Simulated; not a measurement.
# Co4Br8, PBE: a self-consistent calculation at fixed positions

Program: an electronic-structure code (development build), plane waves with its own PAW datasets. The cell is strained, with displaced atoms. It was generated, and needn't be a real material.

## Input

Lengths are in Å, energies in eV and positions fractional. Keys for the starting density, mixing and convergence are left out.

```yaml
crystal:
  lattice:
    - [5.499098, 3.161729, 0.209795]
    - [-3.657979, 6.309452, 0.137844]
    - [1.95161, 3.357216, 6.397409]
  atoms:
    - { symbol: Co, position: [0.00157, 0.949494, 0.012659] }
    - { symbol: Co, position: [0.996683, 0.507381, 0.01755] }
    - { symbol: Co, position: [0.580527, 0.749902, 0.984208] }
    - { symbol: Co, position: [0.544297, 0.241298, 0.984732] }
    - { symbol: Br, position: [0.01851, 0.163867, 0.291687] }
    - { symbol: Br, position: [0.06019, 0.692154, 0.256215] }
    - { symbol: Br, position: [0.53234, 0.936216, 0.285109] }
    - { symbol: Br, position: [0.592222, 0.481509, 0.232717] }
    - { symbol: Br, position: [0.478712, 0.532669, 0.749024] }
    - { symbol: Br, position: [0.47284, 0.039478, 0.741599] }
    - { symbol: Br, position: [0.948996, 0.284665, 0.745074] }
    - { symbol: Br, position: [0.958484, 0.802963, 0.752225] }
kpoints:
  mp_grid: { grid: [3, 3, 3], shift: [0.5, 0.5, 0.5] }
magnetization:
  spin_polarized: false
scf:
  occupations: { method: fermi_dirac }
  lower_state_search: "off"
hamiltonian:
  pseudopotentials: { kind: paw }
  xc: pbe
basis:
  ecutwfc: 420
```

## Result

- Free energy: -42768.7181 eV per cell, -3564.0598 eV per atom (its zero depends on the PAW datasets)
- Energy extrapolated to zero smearing: -42768.3450 eV per cell
- Valence electrons: 124
- k-points at the start of the run: 14
- Spin: not polarised

Electrons near each atom are the smooth valence density's integral over a sphere (radii in Å: Co 1.39, Br 1.40). The spheres may overlap, only waves up to 11 Å⁻¹ are summed, and the values aren't ionic charges.

| Atom | Electrons |
|---|---|
| Co 1 | 16.17 |
| Co 2 | 16.27 |
| Co 3 | 16.56 |
| Co 4 | 16.22 |
| Br 5 | 5.94 |
| Br 6 | 6.04 |
| Br 7 | 5.98 |
| Br 8 | 6.17 |
| Br 9 | 6.00 |
| Br 10 | 5.98 |
| Br 11 | 6.06 |
| Br 12 | 6.24 |

Long-wave Fourier components of the smooth valence density, as the integral over the cell of the density times exp(-iG·r), in electrons:

| h k l | d, Å | Re | Im |
|---|---|---|---|
| 0 1 0 | 6.928 | 1.22 | 7.29 |
| 0 0 1 | 6.245 | 59.4 | 0.39 |
| 1 0 1 | 5.803 | 0.64 | 5.47 |
| 0 1 1 | 5.589 | 0.43 | 7.07 |
| 1 0 0 | 5.506 | 2.75 | 14.7 |
| 1 1 1 | 4.748 | -5.56 | 6.78 |
| 1 -1 0 | 4.686 | 1.36 | -6.99 |
| 1 -1 1 | 4.200 | 2.00 | -6.69 |
| 0 1 -1 | 4.051 | -4.18 | 5.08 |
| 1 1 0 | 4.013 | -2.24 | 3.61 |
| 1 0 2 | 3.588 | 0.54 | -0.01 |
| 1 1 2 | 3.583 | -4.32 | 6.26 |
| 0 2 1 | 3.534 | -4.47 | -0.41 |
| 0 2 0 | 3.464 | -0.65 | 3.62 |

This state isn't known to be the ground state. Spin polarisation was switched off, and a magnetic state may lie much lower.
